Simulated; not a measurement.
# B3Se6LiSr4, PBE: a self-consistent calculation at fixed positions

Program: an electronic-structure code (development build), plane waves with its own PAW datasets. The cell is a known structure type with other elements put in, at an estimated volume. It was generated, and needn't be a real material.

## Input

Lengths are in Å, energies in eV and positions fractional. Keys for the starting density, mixing and convergence are left out.

```yaml
crystal:
  lattice:
    - [-4.307891, 4.307891, 4.307891]
    - [4.307891, -4.307891, 4.307891]
    - [4.307891, 4.307891, -4.307891]
  atoms:
    - { symbol: B, position: [0.0, 0.5, 0.5] }
    - { symbol: B, position: [0.5, 0.0, 0.5] }
    - { symbol: B, position: [0.5, 0.5, 0.0] }
    - { symbol: Se, position: [0.0, 0.3179, 0.3179] }
    - { symbol: Se, position: [0.3179, 0.0, 0.3179] }
    - { symbol: Se, position: [0.0, 0.6821, 0.6821] }
    - { symbol: Se, position: [0.6821, 0.0, 0.6821] }
    - { symbol: Se, position: [0.3179, 0.3179, 0.0] }
    - { symbol: Se, position: [0.6821, 0.6821, 0.0] }
    - { symbol: Li, position: [0.0, 0.0, 0.0] }
    - { symbol: Sr, position: [0.5, 0.5, 0.5] }
    - { symbol: Sr, position: [0.5, 0.0, 0.0] }
    - { symbol: Sr, position: [0.0, 0.0, 0.5] }
    - { symbol: Sr, position: [0.0, 0.5, 0.0] }
kpoints:
  mp_grid: { grid: [3, 3, 3], shift: [0.5, 0.5, 0.5] }
magnetization:
  spin_polarized: false
scf:
  occupations: { method: fermi_dirac }
  lower_state_search: "off"
hamiltonian:
  pseudopotentials: { kind: paw }
  xc: pbe
basis:
  ecutwfc: 420
```

## Result

- Free energy: -47659.0391 eV per cell, -3404.2171 eV per atom (its zero depends on the PAW datasets)
- Energy extrapolated to zero smearing: -47658.9017 eV per cell
- Valence electrons: 148
- k-points at the start of the run: 4
- Spin: not polarised

Electrons near each atom are the smooth valence density's integral over a sphere (radii in Å: B 1.15, Se 1.40, Li 1.40, Sr 1.40). The spheres may overlap, only waves up to 11 Å⁻¹ are summed, and the values aren't ionic charges.

| Atom | Electrons |
|---|---|
| B 1 | 4.59 |
| B 2 | 4.59 |
| B 3 | 4.59 |
| Se 4 | 15.72 |
| Se 5 | 15.72 |
| Se 6 | 15.72 |
| Se 7 | 15.72 |
| Se 8 | 15.72 |
| Se 9 | 15.72 |
| Li 10 | 2.56 |
| Sr 11 | 8.11 |
| Sr 12 | 8.11 |
| Sr 13 | 8.11 |
| Sr 14 | 8.11 |

Long-wave Fourier components of the smooth valence density, as its integral over the cell times exp(-iG·r), in electrons:

| h k l | d, Å | Re | Im |
|---|---|---|---|
| 0 0 1 | 6.092 | 4.99 | 0.00 |
| 0 1 0 | 6.092 | 4.99 | 0.00 |
| 0 1 -1 | 6.092 | 4.99 | 0.00 |
| 1 0 0 | 6.092 | 4.99 | 0.00 |
| 1 0 -1 | 6.092 | 4.99 | 0.00 |
| 1 -1 0 | 6.092 | 4.99 | 0.00 |
| 1 1 -1 | 4.308 | 17.6 | 0.00 |
| 1 -1 1 | 4.308 | 17.6 | 0.00 |
| 1 -1 -1 | 4.308 | 17.6 | 0.00 |
| 2 -1 -1 | 3.517 | -35.5 | 0.00 |
| 0 2 -1 | 3.517 | -35.5 | 0.00 |
| 1 1 0 | 3.517 | -35.5 | 0.00 |
| 1 1 -2 | 3.517 | -35.5 | 0.00 |
| 2 0 -1 | 3.517 | -35.5 | 0.00 |

This state isn't known to be the ground state.
